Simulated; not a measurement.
# Te6SnRb2, a composed functional: a self-consistent calculation at fixed positions

Program: an electronic-structure code (development build), plane waves with its own PAW datasets. The cell is a known structure type with other elements put in, at an estimated volume. It was generated, and needn't be a real material.

## Input

Lengths are in Å, energies in eV and positions fractional. Keys for the starting density, mixing and convergence are left out.

```yaml
crystal:
  lattice:
    - [0.0, 5.292873, 5.292873]
    - [5.292873, 0.0, 5.292873]
    - [5.292873, 5.292873, 0.0]
  atoms:
    - { symbol: Te, position: [0.74535, 0.25465, 0.25465] }
    - { symbol: Te, position: [0.25465, 0.74535, 0.25465] }
    - { symbol: Te, position: [0.25465, 0.74535, 0.74535] }
    - { symbol: Te, position: [0.74535, 0.25465, 0.74535] }
    - { symbol: Te, position: [0.25465, 0.25465, 0.74535] }
    - { symbol: Te, position: [0.74535, 0.74535, 0.25465] }
    - { symbol: Sn, position: [0.5, 0.5, 0.5] }
    - { symbol: Rb, position: [0.25, 0.25, 0.25] }
    - { symbol: Rb, position: [0.75, 0.75, 0.75] }
kpoints:
  mp_grid: { grid: [3, 3, 3], shift: [0.0, 0.0, 0.0] }
magnetization:
  spin_polarized: false
scf:
  occupations: { method: cold, width: 0.1793 }
  lower_state_search: "off"
hamiltonian:
  pseudopotentials: { kind: paw }
  xc: { exchange: r2scan, correlation: pbe }
basis:
  ecutwfc: 500
```

## Result

- Free energy: -54559.7099 eV per cell, -6062.1900 eV per atom (its zero depends on the PAW datasets)
- Energy extrapolated to zero smearing: -54559.7330 eV per cell
- Valence electrons: 128
- k-points at the start of the run: 4
- Spin: not polarised

Electrons near each atom are the smooth valence density's integral over a sphere (radii in Å: Te 1.40, Sn 1.40, Rb 1.40). The spheres may overlap, only waves up to 11 Å⁻¹ are summed, and the values aren't ionic charges.

| Atom | Electrons |
|---|---|
| Te 1 | 14.09 |
| Te 2 | 14.09 |
| Te 3 | 14.09 |
| Te 4 | 14.09 |
| Te 5 | 14.09 |
| Te 6 | 14.09 |
| Sn 7 | 12.78 |
| Rb 8 | 7.48 |
| Rb 9 | 7.48 |

Long-wave Fourier components of the smooth valence density, as its integral over the cell times exp(-iG·r), in electrons:

| h k l | d, Å | Re | Im |
|---|---|---|---|
| 0 0 1 | 6.112 | -14.3 | 0.00 |
| 0 1 0 | 6.112 | -14.3 | 0.00 |
| 1 0 0 | 6.112 | -14.3 | 0.00 |
| 1 1 1 | 6.112 | -14.3 | 0.00 |
| 0 1 1 | 5.293 | 24.2 | 0.00 |
| 1 0 1 | 5.293 | 24.2 | 0.00 |
| 1 1 0 | 5.293 | 24.2 | 0.00 |
| 0 1 -1 | 3.743 | -2.16 | 0.00 |
| 1 0 -1 | 3.743 | -2.16 | 0.00 |
| 1 1 2 | 3.743 | -2.16 | 0.00 |
| 1 2 1 | 3.743 | -2.16 | 0.00 |
| 1 -1 0 | 3.743 | -2.16 | 0.00 |
| 2 1 1 | 3.743 | -2.16 | 0.00 |
| 0 1 2 | 3.192 | -8.03 | 0.00 |

This state isn't known to be the ground state.
